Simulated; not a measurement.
# Cu5Cl3O2, PBEsol +U: a self-consistent calculation at fixed positions

Program: an electronic-structure code (development build), plane waves with its own PAW datasets. The cell is a crystal's, with a point defect. It was generated, and needn't be a real material.

## Input

Lengths are in Å, energies in eV and positions fractional. Keys for the starting density, mixing and convergence are left out.

```yaml
crystal:
  lattice:
    - [-3.545589, 4.562664, -0.014609]
    - [3.547498, -0.01328, 4.725395]
    - [3.553989, 4.569202, -0.018138]
  atoms:
    - { symbol: Cu, position: [0.508265, 0.027811, 0.483719], spin: 1.0 }
    - { symbol: Cu, position: [0.499411, 0.9778, 0.004488], spin: 1.0 }
    - { symbol: Cu, position: [0.984626, 0.511831, 0.515087], spin: 1.0 }
    - { symbol: Cu, position: [0.486687, 0.484554, 0.519268], spin: 1.0 }
    - { symbol: Cl, position: [0.330101, 0.651142, 0.926477], spin: 0.0 }
    - { symbol: Cl, position: [0.948728, 0.856601, 0.334539], spin: 0.0 }
    - { symbol: Cu, position: [0.661743, 0.34109, 0.061454], spin: 1.0 }
    - { symbol: Cl, position: [0.029758, 0.139592, 0.667572], spin: 0.0 }
    - { symbol: O, position: [0.606878, 0.248107, 0.64864], spin: 0.0 }
    - { symbol: O, position: [0.360362, 0.759363, 0.376787], spin: 0.0 }
kpoints:
  mp_grid: { grid: [4, 4, 4], shift: [0.5, 0.5, 0.0] }
magnetization:
  spin_polarized: true
scf:
  occupations: { method: gaussian, width: 0.0452 }
hamiltonian:
  pseudopotentials: { kind: paw }
  xc: pbesol
  hubbard:
    projectors: all-electron-ortho-atomic
    sites: [{ species: Cu, l: d, u_eff: 6.79 }]
    double_counting: amf
total_charge: -1
basis:
  ecutwfc: 420
```

## Result

- Free energy: -37236.3193 eV per cell, -3723.6319 eV per atom (its zero depends on the PAW datasets)
- Energy extrapolated to zero smearing: -37236.3173 eV per cell
- Valence electrons: 129
- k-points at the start of the run: 32
- Spin: collinear
- Total spin moment of the cell: about 1.1 μB

Electrons near each atom are the smooth valence density's integral over a sphere (radii in Å: Cu 1.40, Cl 1.28, O 0.95). The spheres may overlap, only waves up to 11 Å⁻¹ are summed, and the values aren't ionic charges. The spin moments are the program's own, from other spheres that don't overlap.

| Atom | Electrons | Spin moment, μB |
|---|---|---|
| Cu 1 | 19.16 | -0.44 |
| Cu 2 | 19.66 | 0.38 |
| Cu 3 | 19.52 | 0.65 |
| Cu 4 | 19.12 | 0.29 |
| Cl 5 | 6.42 | 0.01 |
| Cl 6 | 6.45 | 0.06 |
| Cu 7 | 18.65 | 0.01 |
| Cl 8 | 6.35 | 0.05 |
| O 9 | 5.83 | 0.06 |
| O 10 | 5.79 | 0.07 |

Long-wave Fourier components of the smooth valence density, as its integral over the cell times exp(-iG·r), in electrons:

| h k l | d, Å | Re | Im |
|---|---|---|---|
| 0 0 1 | 4.835 | -25.2 | -2.08 |
| 1 -1 0 | 4.826 | -41.8 | -13.8 |
| 0 1 1 | 4.814 | 26.4 | -8.22 |
| 1 0 0 | 4.811 | -42.5 | 10.7 |
| 0 1 0 | 4.727 | -5.35 | -10.9 |
| 1 0 1 | 4.566 | -6.31 | 11.8 |
| 1 -1 -1 | 3.550 | -0.78 | -6.96 |
| 1 -1 1 | 3.296 | -12.7 | 1.37 |
| 1 1 1 | 3.272 | 12.4 | -8.98 |
| 1 0 -1 | 2.840 | -10.5 | 5.24 |
| 1 -2 -1 | 2.837 | 13.3 | 4.93 |
| 0 1 2 | 2.805 | -30.9 | 5.78 |
| 2 -1 0 | 2.800 | 31.7 | -1.52 |
| 0 1 -1 | 2.754 | 12.4 | -1.82 |

This state isn't known to be the ground state.
